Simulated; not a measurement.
# O6Ti2B2, a composed functional: a self-consistent calculation at fixed positions

Program: an electronic-structure code (development build), plane waves with its own PAW datasets. The cell is disordered. It was generated, and needn't be a real material.

## Input

Lengths are in Å, energies in eV and positions fractional. Keys for the starting density, mixing and convergence are left out.

```yaml
crystal:
  lattice:
    - [4.35804, -0.20876, 0.191008]
    - [-0.159775, 4.523722, -0.422149]
    - [0.211755, -0.419685, 4.950322]
  atoms:
    - { symbol: O, position: [0.082048, 0.975897, 0.299088] }
    - { symbol: O, position: [0.369091, 0.264014, 0.285796] }
    - { symbol: O, position: [0.100897, 0.799598, 0.700026] }
    - { symbol: O, position: [0.588366, 0.062492, 0.499732] }
    - { symbol: O, position: [0.970141, 0.495491, 0.858108] }
    - { symbol: O, position: [0.37653, 0.719529, 0.427344] }
    - { symbol: Ti, position: [0.575528, 0.842757, 0.998007] }
    - { symbol: Ti, position: [0.882873, 0.469122, 0.331056] }
    - { symbol: B, position: [0.346909, 0.43371, 0.655587] }
    - { symbol: B, position: [0.171901, 0.17191, 0.918583] }
kpoints:
  mp_grid: { grid: [4, 4, 4], shift: [0.0, 0.0, 0.5] }
magnetization:
  spin_polarized: false
scf:
  occupations: { method: fermi_dirac }
  lower_state_search: "off"
hamiltonian:
  pseudopotentials: { kind: paw }
  xc:
    exchange: { pbe: { weight: 1.0, kappa: 0.631, mu: 0.2091 } }
    correlation: pbe
basis:
  ecutwfc: 420
```

## Result

- Free energy: -8674.6244 eV per cell, -867.4624 eV per atom (its zero depends on the PAW datasets)
- Energy extrapolated to zero smearing: -8674.5215 eV per cell
- Valence electrons: 66
- k-points at the start of the run: 32
- Spin: not polarised

Electrons near each atom are the smooth valence density's integral over a sphere (radii in Å: O 0.95, Ti 1.40, B 1.15). The spheres may overlap, only waves up to 11 Å⁻¹ are summed, and the values aren't ionic charges.

| Atom | Electrons |
|---|---|
| O 1 | 5.47 |
| O 2 | 5.55 |
| O 3 | 5.55 |
| O 4 | 5.46 |
| O 5 | 5.54 |
| O 6 | 5.54 |
| Ti 7 | 10.53 |
| Ti 8 | 10.64 |
| B 9 | 2.64 |
| B 10 | 2.51 |

Long-wave Fourier components of the smooth valence density, as its integral over the cell times exp(-iG·r), in electrons:

| h k l | d, Å | Re | Im |
|---|---|---|---|
| 0 0 1 | 4.879 | -5.58 | -8.80 |
| 0 1 0 | 4.462 | 0.12 | 6.76 |
| 1 0 0 | 4.338 | 0.57 | -2.21 |
| 0 1 -1 | 3.616 | 7.57 | 3.54 |
| 1 0 1 | 3.372 | 0.52 | 5.80 |
| 1 -1 0 | 3.229 | -10.4 | -1.80 |
| 1 0 -1 | 3.126 | -1.62 | 1.52 |
| 0 1 1 | 3.043 | -5.02 | 3.37 |
| 1 1 0 | 3.004 | -9.34 | -4.70 |
| 1 -1 1 | 2.949 | 2.16 | 3.51 |
| 1 1 -1 | 2.633 | -3.12 | -5.45 |
| 1 -1 -1 | 2.493 | 6.56 | 9.07 |
| 1 1 1 | 2.489 | -14.0 | -3.37 |
| 0 0 2 | 2.439 | -1.39 | 13.4 |

This state isn't known to be the ground state.
